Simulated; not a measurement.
# YTe6SbBa2, a composed functional: a self-consistent calculation at fixed positions

Program: an electronic-structure code (development build), plane waves with its own PAW datasets. The cell is a known structure type with other elements put in, at an estimated volume. It was generated, and needn't be a real material.

## Input

Lengths are in Å, energies in eV and positions fractional. Keys for the starting density, mixing and convergence are left out.

```yaml
crystal:
  lattice:
    - [0.0, 5.138006, 5.138006]
    - [5.138006, 0.0, 5.138006]
    - [5.138006, 5.138006, 0.0]
  atoms:
    - { symbol: "Y", position: [0.5, 0.5, 0.5] }
    - { symbol: Te, position: [0.765, 0.235, 0.235] }
    - { symbol: Te, position: [0.235, 0.765, 0.235] }
    - { symbol: Te, position: [0.235, 0.765, 0.765] }
    - { symbol: Te, position: [0.765, 0.235, 0.765] }
    - { symbol: Te, position: [0.235, 0.235, 0.765] }
    - { symbol: Te, position: [0.765, 0.765, 0.235] }
    - { symbol: Sb, position: [0.0, 0.0, 0.0] }
    - { symbol: Ba, position: [0.25, 0.25, 0.25] }
    - { symbol: Ba, position: [0.75, 0.75, 0.75] }
kpoints:
  mp_grid: { grid: [3, 3, 3], shift: [0.0, 0.0, 0.0] }
magnetization:
  spin_polarized: false
scf:
  occupations: { method: fermi_dirac, width: 0.1342 }
  lower_state_search: "off"
hamiltonian:
  pseudopotentials: { kind: paw }
  xc:
    exchange: { pbe: { weight: 1.0, kappa: 0.521, mu: 0.1176 } }
    correlation: lda
basis:
  ecutwfc: 420
```

## Result

- Free energy: -63738.7674 eV per cell, -6373.8767 eV per atom (its zero depends on the PAW datasets)
- Energy extrapolated to zero smearing: -63738.6529 eV per cell
- Valence electrons: 142
- k-points at the start of the run: 4
- Spin: not polarised

Electrons near each atom are the smooth valence density's integral over a sphere (radii in Å: Y 1.40, Te 1.40, Sb 1.40, Ba 1.40). The spheres may overlap, only waves up to 11 Å⁻¹ are summed, and the values aren't ionic charges.

| Atom | Electrons |
|---|---|
| Y 1 | 9.35 |
| Te 2 | 14.56 |
| Te 3 | 14.56 |
| Te 4 | 14.56 |
| Te 5 | 14.56 |
| Te 6 | 14.56 |
| Te 7 | 14.56 |
| Sb 8 | 14.36 |
| Ba 9 | 7.37 |
| Ba 10 | 7.37 |

Long-wave Fourier components of the smooth valence density, as its integral over the cell times exp(-iG·r), in electrons:

| h k l | d, Å | Re | Im |
|---|---|---|---|
| 0 0 1 | 5.933 | 11.6 | 0.00 |
| 0 1 0 | 5.933 | 11.6 | 0.00 |
| 1 0 0 | 5.933 | 11.6 | 0.00 |
| 1 1 1 | 5.933 | 11.6 | 0.00 |
| 0 1 1 | 5.138 | 33.8 | 0.00 |
| 1 0 1 | 5.138 | 33.8 | 0.00 |
| 1 1 0 | 5.138 | 33.8 | 0.00 |
| 0 1 -1 | 3.633 | 4.50 | 0.00 |
| 1 0 -1 | 3.633 | 4.50 | 0.00 |
| 1 1 2 | 3.633 | 4.50 | 0.00 |
| 1 2 1 | 3.633 | 4.50 | 0.00 |
| 1 -1 0 | 3.633 | 4.50 | 0.00 |
| 2 1 1 | 3.633 | 4.50 | 0.00 |
| 0 1 2 | 3.098 | 1.90 | 0.00 |

This state isn't known to be the ground state.
